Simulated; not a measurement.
# Pt4Na2, r2SCAN: a self-consistent calculation at fixed positions

Program: an electronic-structure code (development build), plane waves with its own PAW datasets. The cell is strained, with displaced atoms. It was generated, and needn't be a real material.

## Input

Lengths are in Å, energies in eV and positions fractional. Keys for the starting density, mixing and convergence are left out.

```yaml
crystal:
  lattice:
    - [0.131169, 3.681031, 3.801426]
    - [3.726188, 0.02003, 3.912565]
    - [3.651433, 3.717414, 0.094785]
  atoms:
    - { symbol: Pt, position: [0.567824, 0.43403, 0.466814] }
    - { symbol: Pt, position: [0.945124, 0.527118, 0.535391] }
    - { symbol: Pt, position: [0.533289, 0.480507, 0.976686] }
    - { symbol: Pt, position: [0.506211, 0.985984, 0.561134] }
    - { symbol: Na, position: [0.124994, 0.12679, 0.127166] }
    - { symbol: Na, position: [0.843562, 0.928718, 0.909308] }
kpoints:
  mp_grid: { grid: [4, 4, 4], shift: [0.0, 0.5, 0.5] }
magnetization:
  spin_polarized: false
scf:
  occupations: { method: fermi_dirac, width: 0.0651 }
  lower_state_search: "off"
hamiltonian:
  pseudopotentials: { kind: paw }
  xc: r2scan
basis:
  ecutwfc: 500
```

## Result

- Free energy: -53123.3999 eV per cell, -8853.9000 eV per atom (its zero depends on the PAW datasets)
- Energy extrapolated to zero smearing: -53123.3809 eV per cell
- Valence electrons: 90
- k-points at the start of the run: 32
- Spin: not polarised

Electrons near each atom are the smooth valence density's integral over a sphere (radii in Å: Pt 1.40, Na 1.40). The spheres may overlap, only waves up to 11 Å⁻¹ are summed, and the values aren't ionic charges.

| Atom | Electrons |
|---|---|
| Pt 1 | 17.27 |
| Pt 2 | 17.59 |
| Pt 3 | 17.52 |
| Pt 4 | 17.43 |
| Na 5 | 8.50 |
| Na 6 | 8.51 |

Long-wave Fourier components of the smooth valence density, as its integral over the cell times exp(-iG·r), in electrons:

| h k l | d, Å | Re | Im |
|---|---|---|---|
| 1 1 1 | 4.372 | 18.9 | -5.51 |
| 0 1 0 | 4.339 | -14.4 | -5.92 |
| 0 0 1 | 4.227 | -14.5 | 6.03 |
| 1 0 0 | 4.170 | -17.3 | 14.6 |
| 1 1 0 | 3.805 | 1.12 | -4.25 |
| 1 0 1 | 3.689 | -1.22 | -8.81 |
| 0 1 1 | 3.619 | 1.23 | 1.83 |
| 1 2 1 | 2.698 | -12.7 | 7.89 |
| 0 1 -1 | 2.655 | 13.2 | -2.42 |
| 2 1 1 | 2.642 | -12.3 | 6.76 |
| 1 1 2 | 2.604 | -9.63 | 17.9 |
| 1 -1 0 | 2.563 | 9.06 | -9.98 |
| 1 0 -1 | 2.553 | 11.4 | -1.51 |
| 2 2 1 | 2.314 | -25.3 | 2.05 |

This state isn't known to be the ground state.
